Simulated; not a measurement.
# SrMg2Bi2, HSE06: a self-consistent calculation at fixed positions

Program: an electronic-structure code (development build), plane waves with its own PAW datasets. The cell is a known structure type with other elements put in, at an estimated volume. It was generated, and needn't be a real material.

## Input

Lengths are in Å, energies in eV and positions fractional. Keys for the starting density, mixing and convergence are left out.

```yaml
crystal:
  lattice:
    - [4.861212, 0.0, 0.0]
    - [-2.430606, 4.209935, 0.0]
    - [0.0, 0.0, 7.874101]
  atoms:
    - { symbol: Sr, position: [0.0, 0.0, 0.0] }
    - { symbol: Mg, position: [0.3333, 0.6667, 0.6301] }
    - { symbol: Mg, position: [0.6667, 0.3333, 0.3699] }
    - { symbol: Bi, position: [0.3333, 0.6667, 0.2413] }
    - { symbol: Bi, position: [0.6667, 0.3333, 0.7587] }
kpoints:
  mp_grid: { grid: [3, 3, 1], shift: [0, 0, 0] }
magnetization:
  spin_polarized: false
scf:
  occupations: { method: fermi_dirac }
hamiltonian:
  pseudopotentials: { kind: paw }
  xc: hse06
basis:
  ecutwfc: 420
```

## Result

The hybrid ran on the mesh above. Its free energy and density were then corrected to a 4×4×3 mesh, by adding the change that a PBE run showed between the two meshes.

- Free energy: -32199.0925 eV per cell, -6439.8185 eV per atom (its zero depends on the PAW datasets)
- Valence electrons: 60
- k-points at the start of the run: 4
- Spin: not polarised

Electrons near each atom are the smooth valence density's integral over a sphere (radii in Å: Sr 1.40, Mg 1.40, Bi 1.40). The spheres may overlap, only waves up to 11 Å⁻¹ are summed, and the values aren't ionic charges.

| Atom | Electrons |
|---|---|
| Sr 1 | 7.99 |
| Mg 2 | 8.78 |
| Mg 3 | 8.78 |
| Bi 4 | 13.03 |
| Bi 5 | 13.03 |

Long-wave Fourier components of the smooth valence density, as its integral over the cell times exp(-iG·r), in electrons:

| h k l | d, Å | Re | Im |
|---|---|---|---|
| 0 0 1 | 7.874 | -2.62 | 0.00 |
| 0 1 0 | 4.210 | -12.4 | 0.00 |
| 1 0 0 | 4.210 | -12.4 | 0.00 |
| 1 -1 0 | 4.210 | -12.4 | 0.00 |
| 0 0 2 | 3.937 | -15.3 | 0.00 |
| 0 1 1 | 3.713 | 17.6 | 0.00 |
| 0 1 -1 | 3.713 | 3.24 | 0.00 |
| 1 0 1 | 3.713 | 3.24 | 0.00 |
| 1 0 -1 | 3.713 | 17.6 | 0.00 |
| 1 -1 1 | 3.713 | 17.6 | 0.00 |
| 1 -1 -1 | 3.713 | 3.25 | 0.00 |
| 0 1 2 | 2.876 | 25.7 | 0.00 |
| 0 1 -2 | 2.876 | -1.07 | 0.00 |
| 1 0 2 | 2.876 | -1.07 | 0.00 |

This state isn't known to be the ground state.
